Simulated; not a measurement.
# Ni2I2Ag2Br2, r2SCAN: a self-consistent calculation at fixed positions

Program: an electronic-structure code (development build), plane waves with its own PAW datasets. The cell is a known structure type with other elements put in, at an estimated volume. It was generated, and needn't be a real material.

## Input

Lengths are in Å, energies in eV and positions fractional. Keys for the starting density, mixing and convergence are left out.

```yaml
crystal:
  lattice:
    - [4.392841, 0.0, 0.0]
    - [2.19642, -7.120226, 0.0]
    - [0.0, 0.0, -6.945343]
  atoms:
    - { symbol: Ni, position: [0.39647, 0.20706, 0.25] }
    - { symbol: Ni, position: [0.60353, 0.79294, 0.75] }
    - { symbol: I, position: [0.29755, 0.4049, 0.75] }
    - { symbol: I, position: [0.70245, 0.5951, 0.25] }
    - { symbol: Ag, position: [0.88317, 0.23366, 0.75] }
    - { symbol: Ag, position: [0.11683, 0.76634, 0.25] }
    - { symbol: Br, position: [0.0, 0.0, 0.5] }
    - { symbol: Br, position: [0.0, 0.0, 0.0] }
kpoints:
  mp_grid: { grid: [4, 3, 3], shift: [0.5, 0.5, 0.0] }
magnetization:
  spin_polarized: false
scf:
  occupations: { method: fermi_dirac, width: 0.0192 }
  lower_state_search: "off"
hamiltonian:
  pseudopotentials: { kind: paw }
  xc: r2scan
basis:
  ecutwfc: 500
```

## Result

- Free energy: -47533.7689 eV per cell, -5941.7211 eV per atom (its zero depends on the PAW datasets)
- Energy extrapolated to zero smearing: -47533.7468 eV per cell
- Valence electrons: 122
- k-points at the start of the run: 12
- Spin: not polarised

Electrons near each atom are the smooth valence density's integral over a sphere (radii in Å: Ni 1.38, I 1.40, Ag 1.40, Br 1.40). The spheres may overlap, only waves up to 11 Å⁻¹ are summed, and the values aren't ionic charges.

| Atom | Electrons |
|---|---|
| Ni 1 | 16.73 |
| Ni 2 | 16.73 |
| I 3 | 15.23 |
| I 4 | 15.23 |
| Ag 5 | 18.45 |
| Ag 6 | 18.45 |
| Br 7 | 6.29 |
| Br 8 | 6.29 |

Long-wave Fourier components of the smooth valence density, as its integral over the cell times exp(-iG·r), in electrons:

| h k l | d, Å | Re | Im |
|---|---|---|---|
| 0 1 0 | 7.120 | -0.78 | 0.00 |
| 0 1 1 | 4.972 | 16.9 | 0.00 |
| 0 1 -1 | 4.972 | -16.9 | 0.00 |
| 1 1 0 | 4.198 | -0.40 | 0.00 |
| 1 0 0 | 4.198 | -0.40 | 0.00 |
| 1 1 1 | 3.592 | 14.4 | 0.00 |
| 1 1 -1 | 3.592 | -14.4 | 0.00 |
| 1 0 1 | 3.592 | -14.4 | 0.00 |
| 1 0 -1 | 3.592 | 14.4 | 0.00 |
| 0 2 0 | 3.560 | -36.6 | 0.00 |
| 0 0 2 | 3.473 | -71.9 | 0.00 |
| 1 2 0 | 3.224 | 17.9 | 0.00 |
| 1 -1 0 | 3.224 | 17.9 | 0.00 |
| 0 2 1 | 3.168 | -28.7 | 0.00 |

This state isn't known to be the ground state.
